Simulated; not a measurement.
# Li4O7Ga4F, PBE: a self-consistent calculation at fixed positions

Program: an electronic-structure code (development build), plane waves with its own PAW datasets. The cell is a crystal's, with a point defect. It was generated, and needn't be a real material.

## Input

Lengths are in Å, energies in eV and positions fractional. Keys for the starting density, mixing and convergence are left out.

```yaml
crystal:
  lattice:
    - [5.45054, -0.040738, 0.01511]
    - [-0.048078, 6.151198, 0.108586]
    - [0.014018, 0.085358, 4.780107]
  atoms:
    - { symbol: Li, position: [0.430039, 0.125575, 0.550866] }
    - { symbol: Li, position: [0.568154, 0.857848, 0.028655] }
    - { symbol: Li, position: [0.064753, 0.630923, 0.9838] }
    - { symbol: Li, position: [0.945312, 0.373964, 0.519922] }
    - { symbol: O, position: [0.108876, 0.111448, 0.381131] }
    - { symbol: O, position: [0.932589, 0.885086, 0.866278] }
    - { symbol: O, position: [0.414861, 0.613643, 0.878876] }
    - { symbol: O, position: [0.536512, 0.392504, 0.338998] }
    - { symbol: Ga, position: [0.084606, 0.107773, 0.987549] }
    - { symbol: Ga, position: [0.905755, 0.881374, 0.497461] }
    - { symbol: Ga, position: [0.440188, 0.637621, 0.515861] }
    - { symbol: Ga, position: [0.588886, 0.369966, 0.026345] }
    - { symbol: O, position: [0.407427, 0.139994, 0.909706] }
    - { symbol: O, position: [0.584596, 0.851261, 0.405405] }
    - { symbol: O, position: [0.079894, 0.631427, 0.374125] }
    - { symbol: F, position: [0.88356, 0.344399, 0.913083] }
kpoints:
  mp_grid: { grid: [4, 3, 4], shift: [0.0, 0.0, 0.0] }
magnetization:
  spin_polarized: true
scf:
  occupations: { method: fermi_dirac }
hamiltonian:
  pseudopotentials: { kind: paw }
  xc: pbe
total_charge: -1
basis:
  ecutwfc: 420
```

## Result

- Free energy: -20725.2142 eV per cell, -1295.3259 eV per atom (its zero depends on the PAW datasets)
- Energy extrapolated to zero smearing: -20725.1788 eV per cell
- Valence electrons: 114
- k-points at the start of the run: 26
- Spin: collinear, with every site's spin moment under 0.01 μB

Electrons near each atom are the smooth valence density's integral over a sphere (radii in Å: Li 1.40, O 0.95, Ga 1.40, F 0.96). The spheres may overlap, only waves up to 11 Å⁻¹ are summed, and the values aren't ionic charges.

| Atom | Electrons |
|---|---|
| Li 1 | 4.28 |
| Li 2 | 4.04 |
| Li 3 | 4.10 |
| Li 4 | 3.73 |
| O 5 | 5.78 |
| O 6 | 5.93 |
| O 7 | 5.86 |
| O 8 | 6.05 |
| Ga 9 | 13.87 |
| Ga 10 | 13.63 |
| Ga 11 | 14.33 |
| Ga 12 | 15.05 |
| O 13 | 5.87 |
| O 14 | 6.01 |
| O 15 | 5.74 |
| F 16 | 6.90 |

Long-wave Fourier components of the smooth valence density, as its integral over the cell times exp(-iG·r), in electrons:

| h k l | d, Å | Re | Im |
|---|---|---|---|
| 0 1 0 | 6.148 | 1.31 | 0.35 |
| 1 0 0 | 5.450 | -1.46 | 0.77 |
| 0 0 1 | 4.778 | 2.30 | -0.45 |
| 1 -1 0 | 4.110 | 23.7 | -1.16 |
| 1 1 0 | 4.047 | 22.1 | -2.42 |
| 0 1 1 | 3.839 | -1.76 | -24.0 |
| 0 1 -1 | 3.709 | -0.42 | -28.8 |
| 1 0 1 | 3.604 | 1.67 | 2.68 |
| 1 0 -1 | 3.582 | 1.05 | -2.02 |
| 1 -1 -1 | 3.146 | -0.18 | -13.4 |
| 1 1 1 | 3.132 | 6.62 | -8.70 |
| 1 -1 1 | 3.087 | -6.79 | -14.9 |
| 0 2 0 | 3.074 | -1.55 | 0.43 |
| 1 1 -1 | 3.046 | 3.32 | -10.2 |

This state isn't known to be the ground state.
